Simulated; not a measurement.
# CuF3, PBE +U: a self-consistent calculation at fixed positions

Program: an electronic-structure code (development build), plane waves with its own PAW datasets. The cell is a known structure type with other elements put in, at an estimated volume. It was generated, and needn't be a real material.

## Input

Lengths are in Å, energies in eV and positions fractional. Keys for the starting density, mixing and convergence are left out.

```yaml
crystal:
  lattice:
    - [3.65313962, 0.0, 0.0]
    - [0.0, 3.65313962, 0.0]
    - [0.0, 0.0, 3.65313962]
  atoms:
    - { symbol: Cu, position: [0.0, 0.0, 0.0], spin: 2.0 }
    - { symbol: F, position: [0.5, 0.0, 0.0] }
    - { symbol: F, position: [0.0, 0.5, 0.0] }
    - { symbol: F, position: [0.0, 0.0, 0.5] }
kpoints:
  mp_grid: { grid: [5, 5, 5], shift: [0.5, 0.5, 0.5] }
magnetization:
  spin_polarized: true
scf:
  occupations: { method: fermi_dirac }
hamiltonian:
  pseudopotentials: { kind: paw }
  xc: pbe
  hubbard:
    projectors: all-electron-ortho-atomic
    sites: [{ species: Cu, l: d, u_eff: 1.91 }]
basis:
  ecutwfc: 420
```

## Result

- Free energy: -9046.2859 eV per cell, -2261.5715 eV per atom (its zero depends on the PAW datasets)
- Energy extrapolated to zero smearing: -9046.2732 eV per cell
- Valence electrons: 40
- k-points at the start of the run: 10
- Spin: collinear, with every site's spin moment under 0.01 μB

Electrons near each atom are the smooth valence density's integral over a sphere (radii in Å: Cu 1.40, F 0.96). The spheres may overlap, only waves up to 11 Å⁻¹ are summed, and the values aren't ionic charges.

| Atom | Electrons |
|---|---|
| Cu 1 | 20.19 |
| F 2 | 6.71 |
| F 3 | 6.71 |
| F 4 | 6.71 |

Eigenvalues of the Hubbard occupation matrices (spin up; spin down):

- Cu 1 3d: 0.75 0.75 0.99 0.99 0.99; 0.75 0.75 0.99 0.99 0.99

Long-wave Fourier components of the smooth valence density, as its integral over the cell times exp(-iG·r), in electrons:

| h k l | d, Å | Re | Im |
|---|---|---|---|
| 0 0 1 | 3.653 | 21.2 | 0.00 |
| 0 1 0 | 3.653 | 21.2 | 0.00 |
| 1 0 0 | 3.653 | 21.2 | 0.00 |
| 0 1 1 | 2.583 | 8.28 | 0.00 |
| 0 1 -1 | 2.583 | 8.28 | 0.00 |
| 1 0 1 | 2.583 | 8.28 | 0.00 |
| 1 0 -1 | 2.583 | 8.28 | 0.00 |
| 1 1 0 | 2.583 | 8.28 | 0.00 |
| 1 -1 0 | 2.583 | 8.28 | 0.00 |
| 1 1 1 | 2.109 | -0.80 | 0.00 |
| 1 1 -1 | 2.109 | -0.80 | 0.00 |
| 1 -1 1 | 2.109 | -0.80 | 0.00 |
| 1 -1 -1 | 2.109 | -0.80 | 0.00 |
| 0 0 2 | 1.827 | 21.2 | 0.00 |

This state isn't known to be the ground state.
